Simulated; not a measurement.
# Ga2SiFe3Dy3, r2SCAN: a self-consistent calculation at fixed positions

Program: an electronic-structure code (development build), plane waves with its own PAW datasets. The cell is a known structure type with other elements put in, at an estimated volume. It was generated, and needn't be a real material.

## Input

Lengths are in Å, energies in eV and positions fractional. Keys for the starting density, mixing and convergence are left out.

```yaml
crystal:
  lattice:
    - [6.80496114, 0.0, 0.0]
    - [-3.40248057, 5.89327397, 0.0]
    - [0.0, 0.0, 4.1544637]
  atoms:
    - { symbol: Ga, position: [0.3333, 0.6667, 0.0] }
    - { symbol: Ga, position: [0.6667, 0.3333, 0.0] }
    - { symbol: Si, position: [0.0, 0.0, 0.5] }
    - { symbol: Fe, position: [0.257, 0.0, 0.0], spin: 4.0 }
    - { symbol: Fe, position: [0.743, 0.743, 0.0], spin: 4.0 }
    - { symbol: Fe, position: [0.0, 0.257, 0.0], spin: 4.0 }
    - { symbol: Dy, position: [0.563, 0.0, 0.5], spin: 5.0 }
    - { symbol: Dy, position: [0.437, 0.437, 0.5], spin: 5.0 }
    - { symbol: Dy, position: [0.0, 0.563, 0.5], spin: 5.0 }
kpoints:
  mp_grid: { grid: [3, 3, 4], shift: [0.0, 0.0, 0.5] }
magnetization:
  spin_polarized: true
scf:
  occupations: { method: fermi_dirac }
hamiltonian:
  pseudopotentials: { kind: paw }
  xc: r2scan
basis:
  ecutwfc: 500
```

## Result

- Free energy: -53533.7163 eV per cell, -5948.1907 eV per atom (its zero depends on the PAW datasets)
- Energy extrapolated to zero smearing: -53533.5780 eV per cell
- Valence electrons: 138
- k-points at the start of the run: 18 (the crystal's symmetry wasn't imposed)
- Spin: collinear
- Total spin moment of the cell: about 6.6 μB

Electrons near each atom are the smooth valence density's integral over a sphere (radii in Å: Ga 1.40, Si 1.40, Fe 1.40, Dy 1.40). The spheres may overlap, only waves up to 11 Å⁻¹ are summed, and the values aren't ionic charges. The spin moments are the program's own, from other spheres that don't overlap.

| Atom | Electrons | Spin moment, μB |
|---|---|---|
| Ga 1 | 12.43 | 0.04 |
| Ga 2 | 12.43 | 0.04 |
| Si 3 | 3.28 | -0.03 |
| Fe 4 | 15.37 | -3.00 |
| Fe 5 | 15.37 | -3.00 |
| Fe 6 | 15.37 | -3.00 |
| Dy 7 | 17.85 | 4.99 |
| Dy 8 | 17.84 | 5.00 |
| Dy 9 | 17.85 | 4.99 |

Long-wave Fourier components of the smooth valence density, as its integral over the cell times exp(-iG·r), in electrons:

| h k l | d, Å | Re | Im |
|---|---|---|---|
| 0 1 0 | 5.893 | -10.2 | 0.00 |
| 1 0 0 | 5.893 | -10.2 | 0.00 |
| 1 -1 0 | 5.893 | -10.2 | 0.00 |
| 0 0 1 | 4.154 | 13.2 | 0.00 |
| 1 1 0 | 3.402 | -7.72 | -5.18 |
| 1 -2 0 | 3.402 | -7.71 | -5.18 |
| 2 -1 0 | 3.402 | -7.71 | 5.18 |
| 0 1 1 | 3.396 | 11.3 | 0.00 |
| 0 1 -1 | 3.396 | 11.3 | 0.00 |
| 1 0 1 | 3.396 | 11.3 | 0.00 |
| 1 0 -1 | 3.396 | 11.3 | 0.00 |
| 1 -1 1 | 3.396 | 11.3 | 0.00 |
| 1 -1 -1 | 3.396 | 11.3 | 0.00 |
| 0 2 0 | 2.947 | 10.4 | 0.00 |

This state isn't known to be the ground state. An open f shell has many self-consistent states, and a run often ends in a higher one.
